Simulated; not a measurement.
# C2H4P2F2, r2SCAN: a self-consistent calculation at fixed positions

Program: an electronic-structure code (development build), plane waves with its own PAW datasets. The cell is disordered. It was generated, and needn't be a real material.

## Input

Lengths are in Å, energies in eV and positions fractional. Keys for the starting density, mixing and convergence are left out.

```yaml
crystal:
  lattice:
    - [5.275984, -0.915808, -0.599949]
    - [0.065366, 5.332166, 0.698018]
    - [-0.418496, -0.860829, 4.450666]
  atoms:
    - { symbol: C, position: [0.981019, 0.621784, 0.616022] }
    - { symbol: C, position: [0.092546, 0.036986, 0.389269] }
    - { symbol: H, position: [0.670116, 0.532543, 0.261758] }
    - { symbol: H, position: [0.995348, 0.728839, 0.066357] }
    - { symbol: H, position: [0.700409, 0.552647, 0.890587] }
    - { symbol: H, position: [0.601779, 0.354846, 0.559037] }
    - { symbol: P, position: [0.79862, 0.041383, 0.819237] }
    - { symbol: P, position: [0.357224, 0.218257, 0.956679] }
    - { symbol: F, position: [0.294476, 0.483563, 0.411049] }
    - { symbol: F, position: [0.349116, 0.705369, 0.029102] }
kpoints:
  mp_grid: { grid: [4, 4, 4], shift: [0.5, 0.0, 0.0] }
magnetization:
  spin_polarized: false
scf:
  occupations: { method: fermi_dirac }
  lower_state_search: "off"
hamiltonian:
  pseudopotentials: { kind: paw }
  xc: r2scan
basis:
  ecutwfc: 500
```

## Result

- Free energy: -3680.6343 eV per cell, -368.0634 eV per atom (its zero depends on the PAW datasets)
- Energy extrapolated to zero smearing: -3680.5692 eV per cell
- Valence electrons: 36
- k-points at the start of the run: 32
- Spin: not polarised

Electrons near each atom are the smooth valence density's integral over a sphere (radii in Å: C 1.06, H 0.66, P 1.39, F 0.96). The spheres may overlap, only waves up to 11 Å⁻¹ are summed, and the values aren't ionic charges.

| Atom | Electrons |
|---|---|
| C 1 | 2.86 |
| C 2 | 2.91 |
| H 3 | 0.43 |
| H 4 | 0.40 |
| H 5 | 0.43 |
| H 6 | 0.41 |
| P 7 | 3.74 |
| P 8 | 3.62 |
| F 9 | 6.57 |
| F 10 | 6.56 |

Long-wave Fourier components of the smooth valence density, as its integral over the cell times exp(-iG·r), in electrons:

| h k l | d, Å | Re | Im |
|---|---|---|---|
| 0 1 0 | 5.276 | -5.65 | 3.52 |
| 1 0 0 | 5.222 | -1.32 | -10.3 |
| 0 0 1 | 4.469 | 0.90 | -1.31 |
| 1 -1 0 | 4.109 | 1.97 | 5.71 |
| 1 0 -1 | 3.745 | 0.80 | -1.53 |
| 0 1 -1 | 3.578 | 3.28 | 1.33 |
| 1 1 0 | 3.410 | 6.30 | 5.50 |
| 0 1 1 | 3.264 | 4.42 | 6.86 |
| 1 -1 -1 | 3.135 | -7.33 | 3.35 |
| 1 0 1 | 3.128 | -10.6 | 2.03 |
| 1 1 -1 | 2.979 | 3.53 | -1.93 |
| 1 -1 1 | 2.925 | -1.63 | -1.44 |
| 0 2 0 | 2.638 | 2.50 | -5.32 |
| 2 0 0 | 2.611 | -4.69 | 6.89 |

This state isn't known to be the ground state.
